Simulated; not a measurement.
# Y2Al4Re, a composed functional: a self-consistent calculation at fixed positions

Program: an electronic-structure code (development build), plane waves with its own PAW datasets. The cell is a stack of two films. It was generated, and needn't be a real material.

## Input

Lengths are in Å, energies in eV and positions fractional. Keys for the starting density, mixing and convergence are left out.

```yaml
crystal:
  lattice:
    - [5.048063, 0.090029, 0.037156]
    - [-2.446064, 4.435587, -0.04876]
    - [0.067605, -0.063413, 9.534976]
  atoms:
    - { symbol: "Y", position: [0.06764, 0.465309, 0.476279] }
    - { symbol: "Y", position: [0.417613, 0.198577, 0.330261] }
    - { symbol: Al, position: [0.364971, 0.659688, 0.092681] }
    - { symbol: Al, position: [0.907153, 0.168794, 0.116195] }
    - { symbol: Al, position: [0.923588, 0.693574, 0.114055] }
    - { symbol: Al, position: [0.738189, 0.813618, 0.395193] }
    - { symbol: Re, position: [0.385964, 0.320377, 0.77604] }
kpoints:
  mp_grid: { grid: [4, 4, 2], shift: [0.0, 0.5, 0.5] }
magnetization:
  spin_polarized: true
scf:
  occupations: { method: methfessel_paxton, width: 0.0291 }
hamiltonian:
  pseudopotentials: { kind: paw }
  xc: { exchange: r2scan, correlation: pbesol }
basis:
  ecutwfc: 500
```

## Result

- Free energy: -20788.4859 eV per cell, -2969.7837 eV per atom (its zero depends on the PAW datasets)
- Energy extrapolated to zero smearing: -20788.4859 eV per cell
- Valence electrons: 49
- k-points at the start of the run: 16
- Spin: collinear
- Total spin moment of the cell: about 4.6 μB

Electrons near each atom are the smooth valence density's integral over a sphere (radii in Å: Y 1.40, Al 1.40, Re 1.40). The spheres may overlap, only waves up to 11 Å⁻¹ are summed, and the values aren't ionic charges. The spin moments are the program's own, from other spheres that don't overlap.

| Atom | Electrons | Spin moment, μB |
|---|---|---|
| Y 1 | 8.82 | -0.05 |
| Y 2 | 8.93 | 0.02 |
| Al 3 | 2.11 | 0.00 |
| Al 4 | 2.13 | 0.01 |
| Al 5 | 2.19 | 0.01 |
| Al 6 | 2.12 | 0.01 |
| Re 7 | 12.94 | 4.27 |

Long-wave Fourier components of the smooth valence density, as its integral over the cell times exp(-iG·r), in electrons:

| h k l | d, Å | Re | Im |
|---|---|---|---|
| 0 0 1 | 9.534 | -8.52 | -2.90 |
| 0 0 2 | 4.767 | -6.26 | 9.52 |
| 0 1 0 | 4.478 | -9.64 | -16.1 |
| 1 0 0 | 4.464 | -6.72 | -12.2 |
| 1 -1 0 | 4.331 | 6.65 | -5.18 |
| 0 1 -1 | 4.075 | -0.67 | 8.54 |
| 1 0 1 | 4.052 | 0.93 | -1.91 |
| 1 0 -1 | 4.033 | -7.98 | 6.83 |
| 0 1 1 | 4.032 | 8.73 | -2.31 |
| 1 -1 1 | 3.972 | 4.76 | 7.49 |
| 1 -1 -1 | 3.915 | 5.30 | -9.45 |
| 0 1 -2 | 3.287 | -10.1 | 10.7 |
| 1 0 2 | 3.268 | 18.1 | -0.70 |
| 1 0 -2 | 3.248 | 9.44 | 10.4 |

This state isn't known to be the ground state.
